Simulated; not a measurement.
# P2CoAlC, r2SCAN: a self-consistent calculation at fixed positions

Program: an electronic-structure code (development build), plane waves with its own PAW datasets. The cell is a crystal's, with a point defect. It was generated, and needn't be a real material.

## Input

Lengths are in Å, energies in eV and positions fractional. Keys for the starting density, mixing and convergence are left out.

```yaml
crystal:
  lattice:
    - [-1.955849, 2.832033, 4.175157]
    - [3.83388, 0.009594, -0.043108]
    - [1.970094, 2.768035, -4.123989]
  atoms:
    - { symbol: P, position: [0.183002, 0.696633, 0.801461] }
    - { symbol: P, position: [0.799054, 0.295991, 0.190055] }
    - { symbol: Co, position: [0.742171, 0.016047, 0.725357] }
    - { symbol: Al, position: [0.504499, 0.503911, 0.519451] }
    - { symbol: C, position: [0.009482, 0.003681, 0.009825] }
kpoints:
  mp_grid: { grid: [4, 5, 4], shift: [0.5, 0.0, 0.5] }
magnetization:
  spin_polarized: false
scf:
  occupations: { method: fermi_dirac }
  lower_state_search: "off"
hamiltonian:
  pseudopotentials: { kind: paw }
  xc: r2scan
basis:
  ecutwfc: 500
```

## Result

- Free energy: -7434.3575 eV per cell, -1486.8715 eV per atom (its zero depends on the PAW datasets)
- Energy extrapolated to zero smearing: -7434.3113 eV per cell
- Valence electrons: 34
- k-points at the start of the run: 40
- Spin: not polarised

Electrons near each atom are the smooth valence density's integral over a sphere (radii in Å: P 1.39, Co 1.39, Al 1.40, C 1.06). The spheres may overlap, only waves up to 11 Å⁻¹ are summed, and the values aren't ionic charges.

| Atom | Electrons |
|---|---|
| P 1 | 3.95 |
| P 2 | 3.95 |
| Co 3 | 17.57 |
| Al 4 | 1.93 |
| C 5 | 3.91 |

Long-wave Fourier components of the smooth valence density, as its integral over the cell times exp(-iG·r), in electrons:

| h k l | d, Å | Re | Im |
|---|---|---|---|
| 1 0 0 | 4.673 | 3.25 | 14.8 |
| 0 0 1 | 4.595 | 1.60 | 14.6 |
| 1 0 -1 | 4.127 | 14.1 | -1.52 |
| 1 -1 -1 | 3.507 | 13.7 | -0.09 |
| 0 1 0 | 3.447 | 14.0 | -1.42 |
| 0 1 1 | 3.171 | -1.55 | 12.4 |
| 1 -1 0 | 3.155 | -2.74 | 12.5 |
| 1 0 1 | 2.800 | -6.98 | -2.68 |
| 2 -1 -1 | 2.542 | 2.97 | 11.4 |
| 1 -1 -2 | 2.525 | 1.59 | -11.1 |
| 1 1 0 | 2.504 | 4.01 | 11.2 |
| 2 0 -1 | 2.487 | 0.61 | 11.2 |
| 0 1 -1 | 2.473 | 0.49 | -10.8 |
| 1 0 -2 | 2.452 | -2.82 | -10.8 |

This state isn't known to be the ground state.
